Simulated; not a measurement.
# AuZn, a composed functional: a self-consistent calculation at fixed positions

Program: an electronic-structure code (development build), plane waves with its own PAW datasets. The cell is a known structure type with other elements put in, then strained and with its atoms displaced. It was generated, and needn't be a real material.

## Input

Lengths are in Å, energies in eV and positions fractional. Keys for the starting density, mixing and convergence are left out.

```yaml
crystal:
  lattice:
    - [3.231626, -0.022381, 0.005542]
    - [-0.022381, 3.215559, 0.01671]
    - [0.005542, 0.01671, 3.29118]
  atoms:
    - { symbol: Au, position: [0.98727, 0.978063, 0.933844] }
    - { symbol: Zn, position: [0.557884, 0.455791, 0.482109] }
kpoints:
  mp_grid: { grid: [6, 6, 6], shift: [0.0, 0.5, 0.5] }
magnetization:
  spin_polarized: false
scf:
  occupations: { method: cold, width: 0.0645 }
  lower_state_search: "off"
hamiltonian:
  pseudopotentials: { kind: paw }
  xc: { exchange: pbe, correlation: pbe }
basis:
  ecutwfc: 420
```

## Result

- Free energy: -16468.6596 eV per cell, -8234.3298 eV per atom (its zero depends on the PAW datasets)
- Energy extrapolated to zero smearing: -16468.6594 eV per cell
- Valence electrons: 31
- k-points at the start of the run: 108
- Spin: not polarised

Electrons near each atom are the smooth valence density's integral over a sphere (radii in Å: Au 1.40, Zn 1.40). The spheres may overlap, only waves up to 11 Å⁻¹ are summed, and the values aren't ionic charges.

| Atom | Electrons |
|---|---|
| Au 1 | 17.83 |
| Zn 2 | 11.19 |

Long-wave Fourier components of the smooth valence density, as its integral over the cell times exp(-iG·r), in electrons:

| h k l | d, Å | Re | Im |
|---|---|---|---|
| 0 0 1 | 3.291 | 2.78 | 4.14 |
| 1 0 0 | 3.231 | 4.25 | 4.14 |
| 0 1 0 | 3.215 | 3.91 | -0.70 |
| 0 1 1 | 2.312 | 14.0 | 7.30 |
| 1 0 1 | 2.310 | 14.6 | 2.39 |
| 1 0 -1 | 2.302 | 14.5 | -6.12 |
| 1 -1 0 | 2.295 | 14.3 | -4.74 |
| 0 1 -1 | 2.288 | 15.2 | -1.20 |
| 1 1 0 | 2.264 | 15.3 | 1.23 |
| 1 -1 -1 | 1.887 | 1.21 | 1.28 |
| 1 -1 1 | 1.878 | 0.67 | 5.28 |
| 1 1 1 | 1.873 | -1.00 | 3.56 |
| 1 1 -1 | 1.857 | 0.16 | -0.03 |
| 0 0 2 | 1.645 | 8.46 | 4.74 |

This state isn't known to be the ground state.
